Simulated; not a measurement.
# K4H3, PBE: a self-consistent calculation at fixed positions

Program: an electronic-structure code (development build), plane waves with its own PAW datasets. The cell is a crystal's, with a point defect. It was generated, and needn't be a real material.

## Input

Lengths are in Å, energies in eV and positions fractional. Keys for the starting density, mixing and convergence are left out.

```yaml
crystal:
  lattice:
    - [-2.843157, -0.006361, 2.894673]
    - [2.863725, -5.737635, 2.927963]
    - [2.895976, 5.757163, 2.934768]
  atoms:
    - { symbol: K, position: [0.026626, 0.992825, 0.997126] }
    - { symbol: K, position: [0.994124, 0.500295, 0.492828] }
    - { symbol: K, position: [0.515611, 0.996656, 0.489876] }
    - { symbol: K, position: [0.480336, 0.495858, 0.99795] }
    - { symbol: H, position: [0.987895, 0.260323, 0.758392] }
    - { symbol: H, position: [0.503167, 0.247283, 0.253645] }
    - { symbol: H, position: [0.500287, 0.754528, 0.751026] }
kpoints:
  mp_grid: { grid: [5, 3, 3], shift: [0.0, 0.5, 0.0] }
magnetization:
  spin_polarized: false
scf:
  occupations: { method: fermi_dirac, width: 0.1234 }
  lower_state_search: "off"
hamiltonian:
  pseudopotentials: { kind: paw }
  xc: pbe
basis:
  ecutwfc: 420
```

## Result

- Free energy: -6199.3723 eV per cell, -885.6246 eV per atom (its zero depends on the PAW datasets)
- Energy extrapolated to zero smearing: -6199.3375 eV per cell
- Valence electrons: 39
- k-points at the start of the run: 23
- Spin: not polarised

Electrons near each atom are the smooth valence density's integral over a sphere (radii in Å: K 1.40, H 0.66). The spheres may overlap, only waves up to 11 Å⁻¹ are summed, and the values aren't ionic charges.

| Atom | Electrons |
|---|---|
| K 1 | 7.83 |
| K 2 | 7.83 |
| K 3 | 7.83 |
| K 4 | 7.83 |
| H 5 | 0.59 |
| H 6 | 0.60 |
| H 7 | 0.60 |

Long-wave Fourier components of the smooth valence density, as its integral over the cell times exp(-iG·r), in electrons:

| h k l | d, Å | Re | Im |
|---|---|---|---|
| 0 0 1 | 6.700 | 0.06 | 0.42 |
| 0 1 0 | 6.670 | -0.03 | -0.69 |
| 0 1 -1 | 5.747 | 1.02 | 0.10 |
| 0 1 1 | 4.109 | -0.92 | -0.18 |
| 1 0 0 | 4.057 | -1.02 | -0.86 |
| 1 1 0 | 3.491 | -0.10 | -0.54 |
| 1 0 1 | 3.490 | 0.01 | -1.34 |
| 0 1 -2 | 3.479 | -0.12 | 0.87 |
| 0 2 -1 | 3.466 | 0.17 | 1.92 |
| 1 0 -1 | 3.451 | -0.02 | -3.44 |
| 1 -1 0 | 3.441 | -0.30 | 0.73 |
| 0 0 2 | 3.350 | 19.2 | 1.69 |
| 0 2 0 | 3.335 | 19.2 | 1.13 |
| 1 1 -1 | 3.319 | 19.0 | -0.90 |

This state isn't known to be the ground state.
